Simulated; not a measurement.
# S2Au3Cs, PBE with spin-orbit coupling: a self-consistent calculation at fixed positions

Program: an electronic-structure code (development build), plane waves with its own PAW datasets. The cell is strained, with displaced atoms. It was generated, and needn't be a real material.

## Input

Lengths are in Å, energies in eV and positions fractional. Keys for the starting density, mixing and convergence are left out.

```yaml
crystal:
  lattice:
    - [6.054343, -0.047906, -0.076699]
    - [-3.068659, 5.36477, -0.030091]
    - [-0.062925, -0.064836, 5.290489]
  atoms:
    - { symbol: S, position: [0.641497, 0.283507, 0.265855] }
    - { symbol: S, position: [0.324456, 0.637224, 0.666541] }
    - { symbol: Au, position: [0.495054, 0.996639, 0.049271] }
    - { symbol: Au, position: [0.03233, 0.469341, 0.027272] }
    - { symbol: Au, position: [0.480166, 0.499315, 0.998933] }
    - { symbol: Cs, position: [0.960205, 0.959152, 0.46964] }
kpoints:
  mp_grid: { grid: [4, 4, 4], shift: [0.0, 0.5, 0.0] }
magnetization:
  noncollinear: true
  spin_orbit: true
scf:
  occupations: { method: fermi_dirac, width: 0.0575 }
hamiltonian:
  pseudopotentials: { kind: paw_fr }
  xc: pbe
basis:
  ecutwfc: 420
```

## Result

- Free energy: -47039.8650 eV per cell, -7839.9775 eV per atom (its zero depends on the PAW datasets)
- Energy extrapolated to zero smearing: -47039.8650 eV per cell
- Valence electrons: 78
- k-points at the start of the run: 32
- Spin: spinor wavefunctions, with every site's spin moment under 0.01 μB

Electrons near each atom are the smooth valence density's integral over a sphere (radii in Å: S 1.32, Au 1.40, Cs 1.40). The spheres may overlap, only waves up to 11 Å⁻¹ are summed, and the values aren't ionic charges.

| Atom | Electrons |
|---|---|
| S 1 | 6.28 |
| S 2 | 5.31 |
| Au 3 | 18.31 |
| Au 4 | 17.85 |
| Au 5 | 17.92 |
| Cs 6 | 6.70 |

Long-wave Fourier components of the smooth valence density, as the integral over the cell of the density times exp(-iG·r), in electrons:

| h k l | d, Å | Re | Im |
|---|---|---|---|
| 0 1 0 | 5.339 | -14.0 | -2.28 |
| 1 -1 0 | 5.302 | -13.6 | 8.64 |
| 0 0 1 | 5.288 | 38.4 | -9.23 |
| 1 0 0 | 5.229 | -15.4 | -4.79 |
| 0 1 -1 | 3.806 | -11.1 | -0.44 |
| 1 0 -1 | 3.783 | -21.6 | -6.44 |
| 1 -1 -1 | 3.761 | -10.6 | -1.24 |
| 1 -1 1 | 3.727 | -19.8 | 12.0 |
| 0 1 1 | 3.710 | -22.5 | -8.45 |
| 1 0 1 | 3.657 | -11.3 | -2.69 |
| 1 -2 0 | 3.090 | -5.92 | -10.8 |
| 1 1 0 | 3.047 | -4.38 | 4.38 |
| 2 -1 0 | 3.026 | -1.33 | 4.81 |
| 1 1 -1 | 2.680 | -13.7 | -5.03 |

This state isn't known to be the ground state.
